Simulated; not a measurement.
# Pt2Bi2, PBE: a self-consistent calculation at fixed positions

Program: an electronic-structure code (development build), plane waves with its own PAW datasets. The cell matches entry 9008911 of the Crystallography Open Database, at 0.974 times its volume per atom.

## Input

Lengths are in Å, energies in eV and positions fractional. Keys for the starting density, mixing and convergence are left out.

```yaml
crystal:
  lattice:
    - [4.277752, 0.0, 0.0]
    - [-2.138876, 3.704642, 0.0]
    - [0.0, 0.0, 5.442609]
  atoms:
    - { symbol: Pt, position: [0.0, 0.0, 0.0] }
    - { symbol: Pt, position: [0.0, 0.0, 0.5] }
    - { symbol: Bi, position: [0.33333, 0.66667, 0.25] }
    - { symbol: Bi, position: [0.66666, 0.33333, 0.75] }
kpoints:
  mp_grid: { grid: [5, 5, 4], shift: [0.0, 0.0, 0.0] }
magnetization:
  spin_polarized: false
scf:
  occupations: { method: fermi_dirac }
  lower_state_search: "off"
hamiltonian:
  pseudopotentials: { kind: paw }
  xc: pbe
basis:
  ecutwfc: 420
```

## Result

- Free energy: -49839.9654 eV per cell, -12459.9913 eV per atom (its zero depends on the PAW datasets)
- Energy extrapolated to zero smearing: -49839.9383 eV per cell
- Valence electrons: 66
- k-points at the start of the run: 15
- Spin: not polarised

Electrons near each atom are the smooth valence density's integral over a sphere (radii in Å: Pt 1.40, Bi 1.40). The spheres may overlap, only waves up to 11 Å⁻¹ are summed, and the values aren't ionic charges.

| Atom | Electrons |
|---|---|
| Pt 1 | 17.15 |
| Pt 2 | 17.15 |
| Bi 3 | 12.92 |
| Bi 4 | 12.92 |

Long-wave Fourier components of the smooth valence density, as its integral over the cell times exp(-iG·r), in electrons:

| h k l | d, Å | Re | Im |
|---|---|---|---|
| 0 1 0 | 3.705 | 16.1 | 0.00 |
| 1 0 0 | 3.705 | 16.1 | 0.00 |
| 1 -1 0 | 3.705 | 16.1 | 0.00 |
| 0 1 1 | 3.062 | 13.9 | 0.00 |
| 0 1 -1 | 3.062 | -13.9 | 0.00 |
| 1 0 1 | 3.062 | -13.9 | 0.00 |
| 1 0 -1 | 3.062 | 13.9 | 0.00 |
| 1 -1 1 | 3.062 | 13.9 | 0.00 |
| 1 -1 -1 | 3.062 | -13.9 | 0.00 |
| 0 0 2 | 2.721 | 5.71 | 0.00 |
| 0 1 2 | 2.193 | 20.0 | 0.00 |
| 0 1 -2 | 2.193 | 20.0 | 0.00 |
| 1 0 2 | 2.193 | 20.0 | 0.00 |
| 1 0 -2 | 2.193 | 20.0 | 0.00 |

This state isn't known to be the ground state.
